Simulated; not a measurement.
# F6NaMnCs2, r2SCAN +U: a self-consistent calculation at fixed positions

Program: an electronic-structure code (development build), plane waves with its own PAW datasets. The cell matches entry 1535062 of the Crystallography Open Database, at 0.971 times its volume per atom.

## Input

Lengths are in Å, energies in eV and positions fractional. Keys for the starting density, mixing and convergence are left out.

```yaml
crystal:
  lattice:
    - [0.0, 4.338826, 4.338826]
    - [4.338826, 0.0, 4.338826]
    - [4.338826, 4.338826, 0.0]
  atoms:
    - { symbol: F, position: [0.785, 0.215, 0.215] }
    - { symbol: F, position: [0.215, 0.785, 0.215] }
    - { symbol: F, position: [0.215, 0.785, 0.785] }
    - { symbol: F, position: [0.785, 0.215, 0.785] }
    - { symbol: F, position: [0.215, 0.215, 0.785] }
    - { symbol: F, position: [0.785, 0.785, 0.215] }
    - { symbol: Na, position: [0.5, 0.5, 0.5] }
    - { symbol: Mn, position: [0.0, 0.0, 0.0] }
    - { symbol: Cs, position: [0.25, 0.25, 0.25] }
    - { symbol: Cs, position: [0.75, 0.75, 0.75] }
kpoints:
  mp_grid: { grid: [4, 4, 4], shift: [0.0, 0.0, 0.0] }
magnetization:
  spin_polarized: true
scf:
  occupations: { method: fermi_dirac }
hamiltonian:
  pseudopotentials: { kind: paw }
  xc: r2scan
  hubbard:
    projectors: all-electron-ortho-atomic
    sites:
      - { species: Mn, l: d, u_eff: 4.22 }
      - { species: F, l: p, u_eff: 0.0 }
    v: [{ species: [Mn, F], l: [d, p], v: 0.91, r_cut: 2.239 }]
basis:
  ecutwfc: 500
```

## Result

- Free energy: -21634.1830 eV per cell, -2163.4183 eV per atom (its zero depends on the PAW datasets)
- Energy extrapolated to zero smearing: -21634.1830 eV per cell
- Valence electrons: 84
- k-points at the start of the run: 36 (the crystal's symmetry wasn't imposed)
- Spin: collinear
- Total spin moment of the cell: about 4.0 μB

Electrons near each atom are the smooth valence density's integral over a sphere (radii in Å: F 0.96, Na 1.40, Mn 1.40, Cs 1.40). The spheres may overlap, only waves up to 11 Å⁻¹ are summed, and the values aren't ionic charges. The spin moments are the program's own, from other spheres that don't overlap.

| Atom | Electrons | Spin moment, μB |
|---|---|---|
| F 1 | 6.76 | -0.01 |
| F 2 | 6.78 | 0.06 |
| F 3 | 6.76 | -0.01 |
| F 4 | 6.78 | 0.06 |
| F 5 | 6.78 | 0.05 |
| F 6 | 6.78 | 0.05 |
| Na 7 | 8.20 | 0.00 |
| Mn 8 | 15.80 | 3.27 |
| Cs 9 | 6.71 | 0.00 |
| Cs 10 | 6.71 | 0.00 |

Long-wave Fourier components of the smooth valence density, as its integral over the cell times exp(-iG·r), in electrons:

| h k l | d, Å | Re | Im |
|---|---|---|---|
| 0 0 1 | 5.010 | 13.4 | 0.00 |
| 0 1 0 | 5.010 | 13.4 | 0.00 |
| 1 0 0 | 5.010 | 13.4 | 0.00 |
| 1 1 1 | 5.010 | 13.4 | 0.00 |
| 0 1 1 | 4.339 | 23.2 | 0.00 |
| 1 0 1 | 4.339 | 23.0 | 0.00 |
| 1 1 0 | 4.339 | 23.0 | 0.00 |
| 0 1 -1 | 3.068 | 14.0 | 0.00 |
| 1 0 -1 | 3.068 | 14.2 | 0.00 |
| 1 1 2 | 3.068 | 14.2 | 0.00 |
| 1 -1 0 | 3.068 | 14.2 | 0.00 |
| 1 2 1 | 3.068 | 14.2 | 0.00 |
| 2 1 1 | 3.068 | 14.0 | 0.00 |
| 0 1 2 | 2.616 | 1.28 | 0.00 |

This state isn't known to be the ground state.
